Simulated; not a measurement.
# ZnAu, PBEsol: a self-consistent calculation at fixed positions

Program: an electronic-structure code (development build), plane waves with its own PAW datasets. The cell is a known structure type with other elements put in, at an estimated volume. It was generated, and needn't be a real material.

## Input

Lengths are in Å, energies in eV and positions fractional. Keys for the starting density, mixing and convergence are left out.

```yaml
crystal:
  lattice:
    - [2.843352, 0.0, 0.0]
    - [0.0, 2.843352, 0.0]
    - [0.0, 0.0, 3.410032]
  atoms:
    - { symbol: Zn, position: [0.0, 0.0, 0.0] }
    - { symbol: Au, position: [0.5, 0.5, 0.5] }
kpoints:
  mp_grid: { grid: [6, 6, 5], shift: [0.0, 0.0, 0.0] }
magnetization:
  spin_polarized: false
scf:
  occupations: { method: fermi_dirac }
  lower_state_search: "off"
hamiltonian:
  pseudopotentials: { kind: paw }
  xc: pbesol
basis:
  ecutwfc: 420
```

## Result

- Free energy: -16288.2862 eV per cell, -8144.1431 eV per atom (its zero depends on the PAW datasets)
- Energy extrapolated to zero smearing: -16288.2801 eV per cell
- Valence electrons: 31
- k-points at the start of the run: 30
- Spin: not polarised

Electrons near each atom are the smooth valence density's integral over a sphere (radii in Å: Zn 1.40, Au 1.40). The spheres may overlap, only waves up to 11 Å⁻¹ are summed, and the values aren't ionic charges.

| Atom | Electrons |
|---|---|
| Zn 1 | 11.63 |
| Au 2 | 18.18 |

Long-wave Fourier components of the smooth valence density, as its integral over the cell times exp(-iG·r), in electrons:

| h k l | d, Å | Re | Im |
|---|---|---|---|
| 0 0 1 | 3.410 | -3.95 | 0.00 |
| 0 1 0 | 2.843 | -2.96 | 0.00 |
| 1 0 0 | 2.843 | -2.96 | 0.00 |
| 0 1 1 | 2.184 | 14.9 | 0.00 |
| 0 1 -1 | 2.184 | 14.9 | 0.00 |
| 1 0 1 | 2.184 | 14.9 | 0.00 |
| 1 0 -1 | 2.184 | 14.9 | 0.00 |
| 1 1 0 | 2.011 | 13.5 | 0.00 |
| 1 -1 0 | 2.011 | 13.5 | 0.00 |
| 1 1 1 | 1.732 | 0.27 | 0.00 |
| 1 1 -1 | 1.732 | 0.27 | 0.00 |
| 1 -1 1 | 1.732 | 0.27 | 0.00 |
| 1 -1 -1 | 1.732 | 0.27 | 0.00 |
| 0 0 2 | 1.705 | 10.7 | 0.00 |

This state isn't known to be the ground state.
